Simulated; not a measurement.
# Nd4Au2P4O2, r2SCAN: a self-consistent calculation at fixed positions

Program: an electronic-structure code (development build), plane waves with its own PAW datasets. The cell is strained, with displaced atoms. It was generated, and needn't be a real material.

## Input

Lengths are in Å, energies in eV and positions fractional. Keys for the starting density, mixing and convergence are left out.

```yaml
crystal:
  lattice:
    - [-0.009093, 4.250405, -0.029003]
    - [7.381069, -2.141427, -0.062796]
    - [-0.906883, 2.178769, -7.421797]
  atoms:
    - { symbol: Nd, position: [0.169644, 0.947119, 0.671994] }
    - { symbol: Nd, position: [0.904189, 0.068511, 0.290813] }
    - { symbol: Nd, position: [0.112202, 0.592084, 0.270521] }
    - { symbol: Nd, position: [0.79552, 0.403867, 0.724124] }
    - { symbol: Au, position: [0.3974, 0.691931, 0.875633] }
    - { symbol: Au, position: [0.614906, 0.326719, 0.143431] }
    - { symbol: P, position: [0.152706, 0.277224, 0.961587] }
    - { symbol: P, position: [0.890585, 0.719046, 0.025895] }
    - { symbol: P, position: [0.51338, 0.631885, 0.555837] }
    - { symbol: P, position: [0.428614, 0.348315, 0.453766] }
    - { symbol: O, position: [0.250797, 0.926501, 0.384688] }
    - { symbol: O, position: [0.689634, 0.077926, 0.623605] }
kpoints:
  mp_grid: { grid: [5, 3, 3], shift: [0.5, 0.5, 0.5] }
magnetization:
  spin_polarized: false
scf:
  occupations: { method: fermi_dirac, width: 0.0233 }
hamiltonian:
  pseudopotentials: { kind: paw }
  xc: r2scan
basis:
  ecutwfc: 500
```

## Result

- Free energy: -59885.0610 eV per cell, -4990.4218 eV per atom (its zero depends on the PAW datasets)
- Energy extrapolated to zero smearing: -59884.9936 eV per cell
- Valence electrons: 126
- k-points at the start of the run: 23
- Spin: not polarised

Electrons near each atom are the smooth valence density's integral over a sphere (radii in Å: Nd 1.40, Au 1.40, P 1.39, O 0.95). The spheres may overlap, only waves up to 11 Å⁻¹ are summed, and the values aren't ionic charges.

| Atom | Electrons |
|---|---|
| Nd 1 | 11.67 |
| Nd 2 | 11.47 |
| Nd 3 | 11.60 |
| Nd 4 | 11.57 |
| Au 5 | 18.23 |
| Au 6 | 18.20 |
| P 7 | 4.65 |
| P 8 | 4.90 |
| P 9 | 4.91 |
| P 10 | 4.98 |
| O 11 | 5.69 |
| O 12 | 5.70 |

Long-wave Fourier components of the smooth valence density, as the integral over the cell of the density times exp(-iG·r), in electrons:

| h k l | d, Å | Re | Im |
|---|---|---|---|
| 0 0 1 | 7.416 | 2.85 | -1.66 |
| 0 1 0 | 7.332 | -8.58 | -1.01 |
| 0 1 -1 | 5.528 | -3.25 | 0.52 |
| 0 1 1 | 4.948 | -31.0 | 3.27 |
| 1 -1 1 | 3.984 | -7.46 | 1.93 |
| 1 0 0 | 3.951 | -4.98 | -1.00 |
| 1 0 1 | 3.916 | -4.80 | -6.20 |
| 1 -1 0 | 3.895 | -15.0 | -6.84 |
| 0 0 2 | 3.708 | -20.7 | -2.89 |
| 0 2 0 | 3.666 | -0.14 | 0.68 |
| 0 1 -2 | 3.467 | 23.8 | 5.05 |
| 0 2 -1 | 3.441 | -21.1 | 0.29 |
| 1 -1 2 | 3.220 | -13.3 | 6.30 |
| 1 -2 1 | 3.194 | 34.0 | 1.53 |

This state isn't known to be the ground state. Spin polarisation was switched off, and a magnetic state may lie much lower.
